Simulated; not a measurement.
# Na4Zr2S6, a composed functional: a self-consistent calculation at fixed positions

Program: an electronic-structure code (development build), plane waves with its own PAW datasets. The cell is a known structure type with other elements put in, at an estimated volume. It was generated, and needn't be a real material.

## Input

Lengths are in Å, energies in eV and positions fractional. Keys for the starting density, mixing and convergence are left out.

```yaml
crystal:
  lattice:
    - [6.63219, 0.0, 0.0]
    - [3.316095, -5.75109, 0.0]
    - [2.240943, 0.0, -6.578969]
  atoms:
    - { symbol: Na, position: [0.0, 0.0, 0.0] }
    - { symbol: Na, position: [0.1571, 0.6858, 0.5] }
    - { symbol: Na, position: [0.8429, 0.3142, 0.5] }
    - { symbol: Zr, position: [0.66845, 0.6631, 0.0] }
    - { symbol: Zr, position: [0.33155, 0.3369, 0.0] }
    - { symbol: Na, position: [0.5, 0.0, 0.5] }
    - { symbol: S, position: [0.92427, 0.6392, 0.22441] }
    - { symbol: S, position: [0.43653, 0.6392, 0.77559] }
    - { symbol: S, position: [0.07573, 0.3608, 0.77559] }
    - { symbol: S, position: [0.56347, 0.3608, 0.22441] }
    - { symbol: S, position: [0.28513, 0.0, 0.22275] }
    - { symbol: S, position: [0.71487, 0.0, 0.77725] }
kpoints:
  mp_grid: { grid: [3, 3, 3], shift: [0.0, 0.5, 0.0] }
magnetization:
  spin_polarized: false
scf:
  occupations: { method: fermi_dirac }
  lower_state_search: "off"
hamiltonian:
  pseudopotentials: { kind: paw }
  xc: { exchange: pbe, correlation: pbe }
basis:
  ecutwfc: 420
```

## Result

- Free energy: -19743.3960 eV per cell, -1645.2830 eV per atom (its zero depends on the PAW datasets)
- Energy extrapolated to zero smearing: -19743.3960 eV per cell
- Valence electrons: 96
- k-points at the start of the run: 10
- Spin: not polarised

Electrons near each atom are the smooth valence density's integral over a sphere (radii in Å: Na 1.40, Zr 1.40, S 1.32). The spheres may overlap, only waves up to 11 Å⁻¹ are summed, and the values aren't ionic charges.

| Atom | Electrons |
|---|---|
| Na 1 | 8.35 |
| Na 2 | 8.29 |
| Na 3 | 8.29 |
| Zr 4 | 9.92 |
| Zr 5 | 9.92 |
| Na 6 | 8.30 |
| S 7 | 5.41 |
| S 8 | 5.41 |
| S 9 | 5.41 |
| S 10 | 5.41 |
| S 11 | 5.42 |
| S 12 | 5.42 |

Long-wave Fourier components of the smooth valence density, as its integral over the cell times exp(-iG·r), in electrons:

| h k l | d, Å | Re | Im |
|---|---|---|---|
| 0 0 1 | 6.579 | 8.60 | 0.00 |
| 0 1 0 | 5.751 | -2.85 | 0.00 |
| 1 0 0 | 5.511 | -2.73 | 0.00 |
| 1 1 0 | 5.511 | -2.73 | 0.00 |
| 1 0 1 | 4.974 | -3.14 | 0.00 |
| 1 1 1 | 4.974 | -3.14 | 0.00 |
| 0 1 1 | 4.330 | -2.71 | 0.00 |
| 0 1 -1 | 4.330 | -2.71 | 0.00 |
| 1 0 -1 | 3.736 | 0.09 | 0.00 |
| 1 1 -1 | 3.736 | 0.09 | 0.00 |
| 0 0 2 | 3.289 | 22.8 | 0.00 |
| 2 1 1 | 3.273 | -2.30 | 0.00 |
| 1 2 0 | 3.272 | -1.71 | 0.00 |
| 1 -1 0 | 3.272 | -1.71 | 0.00 |

This state isn't known to be the ground state.
